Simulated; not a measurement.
# LaBAl2Ru2, a composed functional: a self-consistent calculation at fixed positions

Program: an electronic-structure code (development build), plane waves with its own PAW datasets. The cell is strained, with displaced atoms. It was generated, and needn't be a real material.

## Input

Lengths are in Å, energies in eV and positions fractional. Keys for the starting density, mixing and convergence are left out.

```yaml
crystal:
  lattice:
    - [4.252594, -0.025758, -0.010064]
    - [-0.025758, 4.235631, 0.000301]
    - [-0.013532, 0.000405, 5.660367]
  atoms:
    - { symbol: La, position: [0.997047, 0.019342, 0.490697], spin: 0.0 }
    - { symbol: B, position: [0.024495, 0.01735, 0.001394], spin: 0.0 }
    - { symbol: Al, position: [0.482717, 0.483356, 0.248239], spin: 0.0 }
    - { symbol: Al, position: [0.509487, 0.498469, 0.748653], spin: 0.0 }
    - { symbol: Ru, position: [0.001734, 0.508794, 0.01262], spin: 2.0 }
    - { symbol: Ru, position: [0.516901, 0.003446, 0.002651], spin: 2.0 }
kpoints:
  mp_grid: { grid: [3, 3, 2], shift: [0, 0, 0] }
magnetization:
  spin_polarized: true
scf:
  occupations: { method: fermi_dirac, width: 0.0521 }
hamiltonian:
  pseudopotentials: { kind: paw }
  xc:
    exchange: hjs_pbesol
    correlation: pbesol
    exx: { coeff: 0.273, omega: 0.253 }
basis:
  ecutwfc: 420
```

## Result

The hybrid ran on the mesh above. Its free energy and density were then corrected to a 4×4×3 mesh, by adding the change that a PBEsol run showed between the two meshes.

- Free energy: -19082.3288 eV per cell, -3180.3881 eV per atom (its zero depends on the PAW datasets)
- Valence electrons: 52
- k-points at the start of the run: 10
- Spin: collinear, with every site's spin moment under 0.01 μB

Electrons near each atom are the smooth valence density's integral over a sphere (radii in Å: La 1.40, B 1.15, Al 1.40, Ru 1.40). The spheres may overlap, only waves up to 11 Å⁻¹ are summed, and the values aren't ionic charges.

| Atom | Electrons |
|---|---|
| La 1 | 8.16 |
| B 2 | 3.04 |
| Al 3 | 2.46 |
| Al 4 | 2.31 |
| Ru 5 | 15.48 |
| Ru 6 | 15.47 |

Long-wave Fourier components of the smooth valence density, as its integral over the cell times exp(-iG·r), in electrons:

| h k l | d, Å | Re | Im |
|---|---|---|---|
| 0 0 1 | 5.660 | 22.1 | -1.83 |
| 1 0 0 | 4.252 | 5.68 | 0.92 |
| 0 1 0 | 4.235 | 5.58 | -0.75 |
| 1 0 -1 | 3.408 | -3.09 | 1.67 |
| 1 0 1 | 3.392 | -3.32 | -0.30 |
| 0 1 1 | 3.391 | -3.21 | 1.16 |
| 0 1 -1 | 3.391 | -3.06 | 0.38 |
| 1 -1 0 | 3.019 | -13.1 | 0.84 |
| 1 1 0 | 2.983 | -13.0 | 1.23 |
| 0 0 2 | 2.830 | 21.9 | -1.37 |
| 1 -1 -1 | 2.668 | -19.2 | -0.76 |
| 1 -1 1 | 2.660 | -19.0 | 0.50 |
| 1 1 -1 | 2.642 | -19.0 | 1.04 |
| 1 1 1 | 2.635 | -18.7 | 2.29 |

This state isn't known to be the ground state.
